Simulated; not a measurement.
# SbBiCd2I2Se4, r2SCAN: a self-consistent calculation at fixed positions

Program: an electronic-structure code (development build), plane waves with its own PAW datasets. The cell is a crystal's, with a point defect. It was generated, and needn't be a real material.

## Input

Lengths are in Å, energies in eV and positions fractional. Keys for the starting density, mixing and convergence are left out.

```yaml
crystal:
  lattice:
    - [0.006467, 4.140624, 0.019815]
    - [6.725181, -2.059776, -0.043823]
    - [0.204846, -0.047935, -9.966839]
  atoms:
    - { symbol: Sb, position: [0.289124, 0.559813, 0.305471] }
    - { symbol: Bi, position: [0.726204, 0.432979, 0.684951] }
    - { symbol: Cd, position: [0.003733, 0.996975, 0.500709] }
    - { symbol: Cd, position: [0.001896, 0.993755, 0.004275] }
    - { symbol: I, position: [0.364361, 0.714471, 0.925984] }
    - { symbol: I, position: [0.654906, 0.277591, 0.080233] }
    - { symbol: Se, position: [0.925109, 0.850135, 0.264369] }
    - { symbol: Se, position: [0.069255, 0.157381, 0.740689] }
    - { symbol: Se, position: [0.365588, 0.710297, 0.561736] }
    - { symbol: Se, position: [0.634818, 0.278598, 0.440774] }
kpoints:
  mp_grid: { grid: [5, 3, 2], shift: [0.5, 0.0, 0.5] }
magnetization:
  spin_polarized: false
scf:
  occupations: { method: fermi_dirac }
  lower_state_search: "off"
hamiltonian:
  pseudopotentials: { kind: paw }
  xc: r2scan
basis:
  ecutwfc: 500
```

## Result

- Free energy: -72420.1444 eV per cell, -7242.0144 eV per atom (its zero depends on the PAW datasets)
- Energy extrapolated to zero smearing: -72420.1444 eV per cell
- Valence electrons: 168
- k-points at the start of the run: 15
- Spin: not polarised

Electrons near each atom are the smooth valence density's integral over a sphere (radii in Å: Sb 1.40, Bi 1.40, Cd 1.40, I 1.40, Se 1.40). The spheres may overlap, only waves up to 11 Å⁻¹ are summed, and the values aren't ionic charges.

| Atom | Electrons |
|---|---|
| Sb 1 | 12.78 |
| Bi 2 | 12.69 |
| Cd 3 | 18.68 |
| Cd 4 | 18.62 |
| I 5 | 15.13 |
| I 6 | 15.13 |
| Se 7 | 15.02 |
| Se 8 | 15.06 |
| Se 9 | 15.01 |
| Se 10 | 15.04 |

Long-wave Fourier components of the smooth valence density, as its integral over the cell times exp(-iG·r), in electrons:

| h k l | d, Å | Re | Im |
|---|---|---|---|
| 0 0 1 | 9.965 | -12.7 | -1.15 |
| 0 1 0 | 6.726 | 17.0 | -0.15 |
| 0 1 1 | 5.643 | 16.2 | 0.05 |
| 0 1 -1 | 5.510 | -0.98 | 1.55 |
| 0 0 2 | 4.983 | 25.4 | -1.83 |
| 0 1 2 | 4.054 | 12.6 | 1.63 |
| 1 0 0 | 3.961 | 18.0 | 0.33 |
| 0 1 -2 | 3.956 | 35.4 | 1.36 |
| 1 -1 0 | 3.954 | 18.0 | 2.32 |
| 1 -1 -1 | 3.696 | 9.34 | 1.81 |
| 1 0 -1 | 3.683 | -6.37 | -0.34 |
| 1 0 1 | 3.679 | 10.4 | 0.68 |
| 1 -1 1 | 3.654 | -10.2 | 0.35 |
| 0 2 0 | 3.363 | -8.32 | -0.43 |

This state isn't known to be the ground state.
